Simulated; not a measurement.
# Mn2C2O6, a composed functional: a self-consistent calculation at fixed positions

Program: an electronic-structure code (development build), plane waves with its own PAW datasets. The cell is a slab in vacuum. It was generated, and needn't be a real material.

## Input

Lengths are in Å, energies in eV and positions fractional. Keys for the starting density, mixing and convergence are left out.

```yaml
crystal:
  lattice:
    - [4.63736, 0.0, 0.0]
    - [-2.564389, -3.974076, 0.0]
    - [0.0, 0.0, 20.77212637]
  atoms:
    - { symbol: Mn, position: [0.255751, 0.656765, 0.59079779], spin: -4.5 }
    - { symbol: Mn, position: [0.613953, 0.361416, 0.47142282], spin: 4.5 }
    - { symbol: C, position: [0.918913, 0.993801, 0.52878011], spin: 0.0 }
    - { symbol: C, position: [0.26841, 0.681286, 0.41114857], spin: 0.0 }
    - { symbol: O, position: [0.905008, 0.250623, 0.52887164], spin: 0.0 }
    - { symbol: O, position: [0.175924, 0.001429, 0.53226353], spin: 0.0 }
    - { symbol: O, position: [0.657275, 0.739918, 0.53447327], spin: 0.0 }
    - { symbol: O, position: [0.30436, 0.444386, 0.40920221], spin: 0.0 }
    - { symbol: O, position: [0.010057, 0.689001, 0.41313552], spin: 0.0 }
    - { symbol: O, position: [0.556963, 0.966885, 0.41443943], spin: 0.0 }
kpoints:
  mp_grid: { grid: [5, 5, 1], shift: [0.0, 0.0, 0.0] }
magnetization:
  spin_polarized: true
scf:
  occupations: { method: fermi_dirac, width: 0.0342 }
hamiltonian:
  pseudopotentials: { kind: paw }
  xc: { exchange: r2scan, correlation: pbe }
efield:
  axis: 3
  dipole_correction: true
basis:
  ecutwfc: 500
```

## Result

- Free energy: -11718.2341 eV per cell, -1171.8234 eV per atom (its zero depends on the PAW datasets)
- Energy extrapolated to zero smearing: -11718.2306 eV per cell
- Valence electrons: 74
- k-points at the start of the run: 13
- Spin: collinear
- Total spin moment of the cell: about -1.6 μB

Electrons near each atom are the smooth valence density's integral over a sphere (radii in Å: Mn 1.40, C 1.06, O 0.95). The spheres may overlap, only waves up to 11 Å⁻¹ are summed, and the values aren't ionic charges. The spin moments are the program's own, from other spheres that don't overlap.

| Atom | Electrons | Spin moment, μB |
|---|---|---|
| Mn 1 | 13.84 | -4.17 |
| Mn 2 | 14.26 | 3.92 |
| C 3 | 7.21 | -0.01 |
| C 4 | 6.53 | 0.01 |
| O 5 | 6.13 | -0.01 |
| O 6 | 6.22 | -0.01 |
| O 7 | 6.29 | -0.01 |
| O 8 | 6.06 | -0.07 |
| O 9 | 6.09 | -0.03 |
| O 10 | 5.94 | -0.14 |

Long-wave Fourier components of the smooth valence density, as the integral over the cell of the density times exp(-iG·r), in electrons:

| h k l | d, Å | Re | Im |
|---|---|---|---|
| 0 0 1 | 20.772 | -67.0 | -1.92 |
| 0 0 2 | 10.386 | 48.6 | 3.03 |
| 0 0 3 | 6.924 | -25.0 | -2.66 |
| 0 0 4 | 5.193 | 3.33 | 0.62 |
| 0 0 5 | 4.154 | 10.9 | 2.54 |
| 1 -1 0 | 4.112 | -9.11 | 1.94 |
| 1 -1 1 | 4.033 | 2.35 | -1.55 |
| 1 -1 -1 | 4.033 | 11.5 | 0.72 |
| 0 1 0 | 3.974 | -9.48 | 7.16 |
| 0 1 1 | 3.903 | 4.12 | -3.98 |
| 0 1 -1 | 3.903 | 11.7 | -5.57 |
| 1 0 0 | 3.897 | -4.95 | -6.00 |
| 1 0 1 | 3.830 | 8.36 | 6.57 |
| 1 0 -1 | 3.830 | 0.78 | 0.24 |

This state isn't known to be the ground state.
